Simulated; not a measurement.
# GeRbI3, a composed functional: a self-consistent calculation at fixed positions

Program: an electronic-structure code (development build), plane waves with its own PAW datasets. The cell matches entry 1535399 of the Crystallography Open Database, at 0.992 times its volume per atom.

## Input

Lengths are in Å, energies in eV and positions fractional. Keys for the starting density, mixing and convergence are left out.

```yaml
crystal:
  lattice:
    - [5.977895, 0.0, 0.0]
    - [0.0, 5.977895, 0.0]
    - [0.0, 0.0, 5.977895]
  atoms:
    - { symbol: Ge, position: [0.0, 0.0, 0.0] }
    - { symbol: Rb, position: [0.5, 0.5, 0.5] }
    - { symbol: I, position: [0.5, 0.0, 0.0] }
    - { symbol: I, position: [0.0, 0.5, 0.0] }
    - { symbol: I, position: [0.0, 0.0, 0.5] }
kpoints:
  mp_grid: { grid: [3, 3, 3], shift: [0.0, 0.0, 0.0] }
magnetization:
  spin_polarized: false
scf:
  occupations: { method: fermi_dirac }
  lower_state_search: "off"
hamiltonian:
  pseudopotentials: { kind: paw }
  xc: { exchange: r2scan, correlation: pbesol }
basis:
  ecutwfc: 500
```

## Result

- Free energy: -30210.7496 eV per cell, -6042.1499 eV per atom (its zero depends on the PAW datasets)
- Energy extrapolated to zero smearing: -30210.7496 eV per cell
- Valence electrons: 74
- k-points at the start of the run: 4
- Spin: not polarised

Electrons near each atom are the smooth valence density's integral over a sphere (radii in Å: Ge 1.40, Rb 1.40, I 1.40). The spheres may overlap, only waves up to 11 Å⁻¹ are summed, and the values aren't ionic charges.

| Atom | Electrons |
|---|---|
| Ge 1 | 12.41 |
| Rb 2 | 7.38 |
| I 3 | 15.09 |
| I 4 | 15.09 |
| I 5 | 15.09 |

Long-wave Fourier components of the smooth valence density, as the integral over the cell of the density times exp(-iG·r), in electrons:

| h k l | d, Å | Re | Im |
|---|---|---|---|
| 0 0 1 | 5.978 | 20.0 | 0.00 |
| 0 1 0 | 5.978 | 20.0 | 0.00 |
| 1 0 0 | 5.978 | 20.0 | 0.00 |
| 0 1 1 | 4.227 | 4.00 | 0.00 |
| 0 1 -1 | 4.227 | 4.00 | 0.00 |
| 1 0 1 | 4.227 | 4.00 | 0.00 |
| 1 0 -1 | 4.227 | 4.00 | 0.00 |
| 1 1 0 | 4.227 | 4.00 | 0.00 |
| 1 -1 0 | 4.227 | 4.00 | 0.00 |
| 1 1 1 | 3.451 | -28.5 | 0.00 |
| 1 1 -1 | 3.451 | -28.5 | 0.00 |
| 1 -1 1 | 3.451 | -28.5 | 0.00 |
| 1 -1 -1 | 3.451 | -28.5 | 0.00 |
| 0 0 2 | 2.989 | 43.9 | 0.00 |

This state isn't known to be the ground state.
